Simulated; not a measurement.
# RePb3Cl2O8, r2SCAN: a self-consistent calculation at fixed positions

Program: an electronic-structure code (development build), plane waves with its own PAW datasets. The cell is a crystal's, with a point defect. It was generated, and needn't be a real material.

## Input

Lengths are in Å, energies in eV and positions fractional. Keys for the starting density, mixing and convergence are left out.

```yaml
crystal:
  lattice:
    - [5.985603, 0.021301, 0.132206]
    - [0.035397, 9.675466, -0.204527]
    - [0.10394, -0.096763, 4.655476]
  atoms:
    - { symbol: Re, position: [0.007289, 0.133888, 0.244989] }
    - { symbol: Pb, position: [0.496717, 0.866484, 0.735643] }
    - { symbol: Pb, position: [0.488239, 0.322383, 0.721352] }
    - { symbol: Pb, position: [0.01056, 0.676061, 0.204987] }
    - { symbol: Cl, position: [0.498281, 0.53604, 0.160921] }
    - { symbol: Cl, position: [0.01316, 0.468041, 0.653546] }
    - { symbol: O, position: [0.987397, 0.966866, 0.127554] }
    - { symbol: O, position: [0.504753, 0.049411, 0.638006] }
    - { symbol: O, position: [0.257274, 0.217686, 0.131339] }
    - { symbol: O, position: [0.241494, 0.768848, 0.620149] }
    - { symbol: O, position: [0.752017, 0.224601, 0.139904] }
    - { symbol: O, position: [0.763874, 0.769283, 0.651165] }
    - { symbol: O, position: [0.019323, 0.131835, 0.602598] }
    - { symbol: O, position: [0.497967, 0.870761, 0.133075] }
kpoints:
  mp_grid: { grid: [3, 2, 4], shift: [0.0, 0.0, 0.0] }
magnetization:
  spin_polarized: false
scf:
  occupations: { method: fermi_dirac }
  lower_state_search: "off"
hamiltonian:
  pseudopotentials: { kind: paw }
  xc: r2scan
basis:
  ecutwfc: 500
```

## Result

- Free energy: -53347.2002 eV per cell, -3810.5143 eV per atom (its zero depends on the PAW datasets)
- Energy extrapolated to zero smearing: -53346.9718 eV per cell
- Valence electrons: 119
- k-points at the start of the run: 14
- Spin: not polarised

Electrons near each atom are the smooth valence density's integral over a sphere (radii in Å: Re 1.40, Pb 1.40, Cl 1.28, O 0.95). The spheres may overlap, only waves up to 11 Å⁻¹ are summed, and the values aren't ionic charges.

| Atom | Electrons |
|---|---|
| Re 1 | 15.51 |
| Pb 2 | 13.28 |
| Pb 3 | 11.63 |
| Pb 4 | 11.62 |
| Cl 5 | 6.14 |
| Cl 6 | 6.14 |
| O 7 | 5.79 |
| O 8 | 5.59 |
| O 9 | 5.72 |
| O 10 | 5.57 |
| O 11 | 5.63 |
| O 12 | 5.59 |
| O 13 | 5.82 |
| O 14 | 5.57 |

Long-wave Fourier components of the smooth valence density, as its integral over the cell times exp(-iG·r), in electrons:

| h k l | d, Å | Re | Im |
|---|---|---|---|
| 0 1 0 | 9.669 | 16.4 | -1.11 |
| 1 0 0 | 5.981 | 1.34 | -3.05 |
| 1 1 0 | 5.106 | -0.34 | -3.44 |
| 1 -1 0 | 5.067 | 1.22 | 4.54 |
| 0 2 0 | 4.834 | -17.1 | -3.40 |
| 0 0 1 | 4.649 | -0.18 | -1.27 |
| 0 1 -1 | 4.261 | 4.55 | -0.61 |
| 0 1 1 | 4.122 | -5.08 | -3.34 |
| 1 2 0 | 3.776 | -1.26 | -32.8 |
| 1 0 1 | 3.753 | -0.84 | -26.8 |
| 1 -2 0 | 3.744 | 0.99 | 34.2 |
| 1 0 -1 | 3.594 | -1.03 | 28.6 |
| 1 -1 1 | 3.533 | 7.13 | -12.8 |
| 1 1 1 | 3.465 | 2.06 | -14.1 |

This state isn't known to be the ground state.
